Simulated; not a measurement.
# Li4Tl2Mg2, a composed functional: a self-consistent calculation at fixed positions

Program: an electronic-structure code (development build), plane waves with its own PAW datasets. The cell is a known structure type with other elements put in, at an estimated volume, with no exact symmetry. It was generated, and needn't be a real material.

## Input

Lengths are in Å, energies in eV and positions fractional. Keys for the starting density, mixing and convergence are left out.

```yaml
crystal:
  lattice:
    - [-3.4051666, 6.95832944, 3.26939134]
    - [3.4407392, -0.06452579, 3.43401751]
    - [3.35992506, 3.44840027, 0.01628834]
  atoms:
    - { symbol: Li, position: [0.121255, 0.380049, 0.252727] }
    - { symbol: Li, position: [0.615814, 0.86123, 0.248989] }
    - { symbol: Li, position: [0.390646, 0.152112, 0.724502] }
    - { symbol: Li, position: [0.876004, 0.611395, 0.755137] }
    - { symbol: Tl, position: [0.236079, 0.751251, 0.51624] }
    - { symbol: Tl, position: [0.742868, 0.241695, 0.506826] }
    - { symbol: Mg, position: [0.004044, 0.02838, 0.973967] }
    - { symbol: Mg, position: [0.493409, 0.488994, 0.019581] }
kpoints:
  mp_grid: { grid: [3, 4, 5], shift: [0.0, 0.0, 0.0] }
magnetization:
  spin_polarized: false
scf:
  occupations: { method: fermi_dirac, width: 0.0199 }
  lower_state_search: "off"
hamiltonian:
  pseudopotentials: { kind: paw }
  xc: { exchange: rpw86, correlation: pbe }
basis:
  ecutwfc: 420
```

## Result

- Free energy: -27746.5992 eV per cell, -3468.3249 eV per atom (its zero depends on the PAW datasets)
- Energy extrapolated to zero smearing: -27746.5976 eV per cell
- Valence electrons: 58
- k-points at the start of the run: 31
- Spin: not polarised

Electrons near each atom are the smooth valence density's integral over a sphere (radii in Å: Li 1.40, Tl 1.40, Mg 1.40). The spheres may overlap, only waves up to 11 Å⁻¹ are summed, and the values aren't ionic charges.

| Atom | Electrons |
|---|---|
| Li 1 | 2.68 |
| Li 2 | 2.66 |
| Li 3 | 2.69 |
| Li 4 | 2.67 |
| Tl 5 | 11.34 |
| Tl 6 | 11.33 |
| Mg 7 | 8.83 |
| Mg 8 | 8.84 |

Long-wave Fourier components of the smooth valence density, as its integral over the cell times exp(-iG·r), in electrons:

| h k l | d, Å | Re | Im |
|---|---|---|---|
| 1 0 0 | 7.812 | 0.27 | -0.47 |
| 1 0 1 | 4.165 | 0.16 | 2.02 |
| 0 1 0 | 4.152 | -0.17 | -2.18 |
| 0 1 1 | 4.103 | -0.75 | 0.50 |
| 1 -1 0 | 4.035 | -2.20 | 0.22 |
| 1 1 1 | 3.936 | -2.26 | -0.71 |
| 0 0 1 | 3.908 | -2.20 | 1.55 |
| 2 0 0 | 3.906 | -0.90 | -2.09 |
| 2 0 1 | 3.479 | 22.9 | 1.36 |
| 1 -1 -1 | 3.390 | 22.4 | 2.66 |
| 1 1 0 | 3.383 | 22.4 | 0.79 |
| 2 -1 0 | 3.200 | -1.31 | 0.68 |
| 2 1 1 | 3.124 | 0.90 | -0.60 |
| 1 0 -1 | 3.071 | -0.31 | -2.29 |

This state isn't known to be the ground state.
